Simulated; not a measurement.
# Pt3Sc, a composed functional: a self-consistent calculation at fixed positions

Program: an electronic-structure code (development build), plane waves with its own PAW datasets. The cell is a known structure type with other elements put in, at an estimated volume, with no exact symmetry. It was generated, and needn't be a real material.

## Input

Lengths are in Å, energies in eV and positions fractional. Keys for the starting density, mixing and convergence are left out.

```yaml
crystal:
  lattice:
    - [3.86239557, 0.08362449, 0.00046692]
    - [0.08362449, 3.90143935, -0.06201675]
    - [0.00046692, -0.06201675, 3.96992194]
  atoms:
    - { symbol: Pt, position: [0.993481, 0.490083, 0.465826] }
    - { symbol: Pt, position: [0.4994, 0.992007, 0.506518] }
    - { symbol: Pt, position: [0.491857, 0.484125, 0.979227] }
    - { symbol: Sc, position: [0.989697, 0.007982, 0.980355] }
kpoints:
  mp_grid: { grid: [5, 5, 5], shift: [0.0, 0.0, 0.5] }
magnetization:
  spin_polarized: false
scf:
  occupations: { method: fermi_dirac }
  lower_state_search: "off"
hamiltonian:
  pseudopotentials: { kind: paw }
  xc:
    exchange: { pbe: { weight: 1.0, kappa: 0.951, mu: 0.2551 } }
    correlation: pbesol
basis:
  ecutwfc: 420
```

## Result

- Free energy: -39950.9413 eV per cell, -9987.7353 eV per atom (its zero depends on the PAW datasets)
- Energy extrapolated to zero smearing: -39950.9051 eV per cell
- Valence electrons: 65
- k-points at the start of the run: 63
- Spin: not polarised

Electrons near each atom are the smooth valence density's integral over a sphere (radii in Å: Pt 1.40, Sc 1.40). The spheres may overlap, only waves up to 11 Å⁻¹ are summed, and the values aren't ionic charges.

| Atom | Electrons |
|---|---|
| Pt 1 | 17.24 |
| Pt 2 | 17.25 |
| Pt 3 | 17.24 |
| Sc 4 | 10.02 |

Long-wave Fourier components of the smooth valence density, as its integral over the cell times exp(-iG·r), in electrons:

| h k l | d, Å | Re | Im |
|---|---|---|---|
| 0 0 1 | 3.968 | -5.42 | 0.40 |
| 0 1 0 | 3.897 | -5.43 | -1.88 |
| 1 0 0 | 3.860 | -5.47 | 0.32 |
| 0 1 -1 | 2.825 | -4.40 | -3.25 |
| 1 1 0 | 2.804 | -4.25 | 0.01 |
| 1 0 1 | 2.769 | -3.76 | -3.63 |
| 1 0 -1 | 2.765 | -3.97 | 2.65 |
| 0 1 1 | 2.738 | -4.23 | 0.79 |
| 1 -1 0 | 2.685 | -4.03 | 0.86 |
| 1 1 -1 | 2.314 | 28.8 | -0.50 |
| 1 1 1 | 2.267 | 27.3 | 5.35 |
| 1 -1 1 | 2.248 | 27.4 | 2.54 |
| 1 -1 -1 | 2.201 | 26.6 | -3.15 |
| 0 0 2 | 1.984 | 21.9 | 4.70 |

This state isn't known to be the ground state.
